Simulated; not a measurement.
# ZnI2Sc3Ag3Sn3, r2SCAN: a self-consistent calculation at fixed positions

Program: an electronic-structure code (development build), plane waves with its own PAW datasets. The cell is a stack of two films. It was generated, and needn't be a real material.

## Input

Lengths are in Å, energies in eV and positions fractional. Keys for the starting density, mixing and convergence are left out.

```yaml
crystal:
  lattice:
    - [4.258188, -0.043266, 0.036106]
    - [-0.06862, 6.607853, 0.057658]
    - [0.090351, 0.090973, 10.775072]
  atoms:
    - { symbol: Zn, position: [0.588566, 0.619258, 0.160306] }
    - { symbol: I, position: [0.070951, 0.852528, 0.261454] }
    - { symbol: I, position: [0.028448, 0.340821, 0.068692] }
    - { symbol: Sc, position: [0.767222, 0.352691, 0.702868] }
    - { symbol: Sc, position: [0.791762, 0.025229, 0.457247] }
    - { symbol: Sc, position: [0.763121, 0.849059, 0.776939] }
    - { symbol: Ag, position: [0.227493, 0.177165, 0.883465] }
    - { symbol: Ag, position: [0.22086, 0.320415, 0.446748] }
    - { symbol: Ag, position: [0.237017, 0.683535, 0.589326] }
    - { symbol: Sn, position: [0.254217, 0.590274, 0.852434] }
    - { symbol: Sn, position: [0.25048, 0.075149, 0.663208] }
    - { symbol: Sn, position: [0.783885, 0.588909, 0.435206] }
kpoints:
  mp_grid: { grid: [4, 3, 2], shift: [0.0, 0.5, 0.0] }
magnetization:
  spin_polarized: false
scf:
  occupations: { method: fermi_dirac, width: 0.0846 }
  lower_state_search: "off"
hamiltonian:
  pseudopotentials: { kind: paw }
  xc: r2scan
total_charge: 1
basis:
  ecutwfc: 500
```

## Result

- Free energy: -65740.9698 eV per cell, -5478.4141 eV per atom (its zero depends on the PAW datasets)
- Energy extrapolated to zero smearing: -65740.8743 eV per cell
- Valence electrons: 177
- k-points at the start of the run: 14
- Spin: not polarised

Electrons near each atom are the smooth valence density's integral over a sphere (radii in Å: Zn 1.40, I 1.40, Sc 1.40, Ag 1.40, Sn 1.40). The spheres may overlap, only waves up to 11 Å⁻¹ are summed, and the values aren't ionic charges.

| Atom | Electrons |
|---|---|
| Zn 1 | 10.94 |
| I 2 | 15.14 |
| I 3 | 15.16 |
| Sc 4 | 9.41 |
| Sc 5 | 9.48 |
| Sc 6 | 9.46 |
| Ag 7 | 18.34 |
| Ag 8 | 18.16 |
| Ag 9 | 18.21 |
| Sn 10 | 12.36 |
| Sn 11 | 12.64 |
| Sn 12 | 12.39 |

Long-wave Fourier components of the smooth valence density, as its integral over the cell times exp(-iG·r), in electrons:

| h k l | d, Å | Re | Im |
|---|---|---|---|
| 0 0 1 | 10.773 | -21.9 | 17.5 |
| 0 1 0 | 6.606 | -14.6 | -2.35 |
| 0 1 1 | 5.676 | 8.41 | -4.69 |
| 0 1 -1 | 5.588 | -12.7 | -19.6 |
| 0 0 2 | 5.386 | 3.77 | 5.21 |
| 1 0 0 | 4.257 | 27.5 | -35.2 |
| 0 1 2 | 4.211 | -5.08 | -17.5 |
| 0 1 -2 | 4.139 | -29.8 | -29.4 |
| 1 0 1 | 3.982 | 18.2 | -9.59 |
| 1 0 -1 | 3.936 | -18.9 | 6.95 |
| 1 -1 0 | 3.613 | 21.9 | 7.63 |
| 0 0 3 | 3.591 | -23.3 | -8.41 |
| 1 1 0 | 3.545 | -10.8 | -10.6 |
| 1 -1 1 | 3.430 | 2.07 | -3.26 |

This state isn't known to be the ground state.
